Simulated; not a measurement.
# PrO5PtC3H3, PBE: a self-consistent calculation at fixed positions

Program: an electronic-structure code (development build), plane waves with its own PAW datasets. The cell is a crystal's, with a point defect. It was generated, and needn't be a real material.

## Input

Lengths are in Å, energies in eV and positions fractional. Keys for the starting density, mixing and convergence are left out.

```yaml
crystal:
  lattice:
    - [5.408991, 3.12177, 1.377912]
    - [-5.40196, 3.110942, 1.374866]
    - [-0.005862, -6.245314, 1.404853]
  atoms:
    - { symbol: Pr, position: [0.482592, 0.479392, 0.467645] }
    - { symbol: O, position: [0.373672, 0.392902, 0.790553] }
    - { symbol: O, position: [0.788851, 0.38444, 0.372973] }
    - { symbol: O, position: [0.382209, 0.791876, 0.382733] }
    - { symbol: Pt, position: [0.082723, 0.064339, 0.824526] }
    - { symbol: O, position: [0.779039, 0.028894, 0.048822] }
    - { symbol: O, position: [0.063833, 0.819034, 0.079855] }
    - { symbol: C, position: [0.112794, 0.144477, 0.656563] }
    - { symbol: C, position: [0.645862, 0.094689, 0.085255] }
    - { symbol: C, position: [0.061154, 0.608324, 0.059303] }
    - { symbol: H, position: [0.849711, 0.843514, 0.330512] }
    - { symbol: H, position: [0.353531, 0.874081, 0.856518] }
    - { symbol: H, position: [0.89192, 0.354189, 0.881274] }
kpoints:
  mp_grid: { grid: [5, 5, 5], shift: [0.5, 0.0, 0.5] }
magnetization:
  spin_polarized: false
scf:
  occupations: { method: fermi_dirac }
  lower_state_search: "off"
hamiltonian:
  pseudopotentials: { kind: paw }
  xc: pbe
basis:
  ecutwfc: 420
```

## Result

- Free energy: -23084.5692 eV per cell, -1775.7361 eV per atom (its zero depends on the PAW datasets)
- Energy extrapolated to zero smearing: -23084.3309 eV per cell
- Valence electrons: 76
- k-points at the start of the run: 63
- Spin: not polarised

Electrons near each atom are the smooth valence density's integral over a sphere (radii in Å: Pr 1.40, O 0.95, Pt 1.40, C 1.06, H 0.66). The spheres may overlap, only waves up to 11 Å⁻¹ are summed, and the values aren't ionic charges.

| Atom | Electrons |
|---|---|
| Pr 1 | 10.64 |
| O 2 | 6.11 |
| O 3 | 5.82 |
| O 4 | 5.70 |
| Pt 5 | 18.42 |
| O 6 | 6.12 |
| O 7 | 5.91 |
| C 8 | 6.90 |
| C 9 | 5.68 |
| C 10 | 4.99 |
| H 11 | 0.68 |
| H 12 | 0.87 |
| H 13 | 1.03 |

Long-wave Fourier components of the smooth valence density, as its integral over the cell times exp(-iG·r), in electrons:

| h k l | d, Å | Re | Im |
|---|---|---|---|
| 1 0 -1 | 5.410 | 5.80 | -9.93 |
| 1 -1 0 | 5.405 | 17.4 | -0.60 |
| 0 1 -1 | 5.400 | 8.13 | -9.57 |
| 0 0 1 | 3.808 | 5.57 | 4.53 |
| 1 0 0 | 3.797 | 6.82 | -6.58 |
| 0 1 0 | 3.794 | 7.59 | -5.44 |
| 2 -1 -1 | 3.123 | -8.95 | -11.1 |
| 1 1 -2 | 3.120 | -16.3 | 1.29 |
| 1 -2 1 | 3.118 | -4.33 | 7.04 |
| 1 -1 -1 | 3.114 | 0.52 | -20.5 |
| 1 -1 1 | 3.113 | -0.97 | 20.4 |
| 1 1 -1 | 3.099 | -8.39 | 10.9 |
| 2 0 -2 | 2.705 | 9.90 | -0.55 |
| 1 0 -2 | 2.703 | -9.13 | 11.0 |

This state isn't known to be the ground state.
